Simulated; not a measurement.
# NiSb2, PBE with spin-orbit coupling: a self-consistent calculation at fixed positions

Program: an electronic-structure code (development build), plane waves with its own PAW datasets. The cell is a known structure type with other elements put in, then strained and with its atoms displaced. It was generated, and needn't be a real material.

## Input

Lengths are in Å, energies in eV and positions fractional. Keys for the starting density, mixing and convergence are left out.

```yaml
crystal:
  lattice:
    - [4.297558, 0.078969, 0.085684]
    - [-2.08039, 3.529234, -0.076512]
    - [0.083939, -0.038087, 4.19303]
  atoms:
    - { symbol: Ni, position: [0.991925, 0.995133, 0.96051], spin: 2, spin_axis: [0.02001, -0.00908, 0.99976] }
    - { symbol: Sb, position: [0.340959, 0.73954, 0.506345] }
    - { symbol: Sb, position: [0.704874, 0.327787, 0.491857] }
kpoints:
  mp_grid: { grid: [5, 5, 4], shift: [0.5, 0.0, 0.5] }
magnetization:
  noncollinear: true
  spin_orbit: true
scf:
  occupations: { method: fermi_dirac }
hamiltonian:
  pseudopotentials: { kind: paw_fr }
  xc: pbe
basis:
  ecutwfc: 420
```

## Result

- Free energy: -18806.2626 eV per cell, -6268.7542 eV per atom (its zero depends on the PAW datasets)
- Energy extrapolated to zero smearing: -18806.2246 eV per cell
- Valence electrons: 48
- k-points at the start of the run: 100
- Spin: spinor wavefunctions, with every site's spin moment under 0.01 μB

Electrons near each atom are the smooth valence density's integral over a sphere (radii in Å: Ni 1.38, Sb 1.40). The spheres may overlap, only waves up to 11 Å⁻¹ are summed, and the values aren't ionic charges.

| Atom | Electrons |
|---|---|
| Ni 1 | 17.20 |
| Sb 2 | 13.78 |
| Sb 3 | 13.79 |

Long-wave Fourier components of the smooth valence density, as its integral over the cell times exp(-iG·r), in electrons:

| h k l | d, Å | Re | Im |
|---|---|---|---|
| 0 0 1 | 4.190 | -7.16 | 3.68 |
| 1 0 0 | 3.741 | 6.36 | 1.99 |
| 1 -1 0 | 3.618 | -0.72 | -0.76 |
| 0 1 0 | 3.566 | 9.27 | 1.62 |
| 1 0 1 | 2.826 | 20.2 | 2.86 |
| 1 -1 1 | 2.800 | 24.9 | 4.40 |
| 1 0 -1 | 2.757 | 18.9 | -3.50 |
| 0 1 -1 | 2.743 | 17.7 | -3.94 |
| 0 1 1 | 2.690 | 16.0 | 2.83 |
| 1 -1 -1 | 2.680 | 25.2 | -2.15 |
| 2 -1 0 | 2.146 | 22.6 | -0.09 |
| 1 1 0 | 2.114 | 22.5 | -3.38 |
| 0 0 2 | 2.095 | 22.0 | 5.38 |
| 1 -2 0 | 2.047 | 20.3 | 2.61 |

This state isn't known to be the ground state.
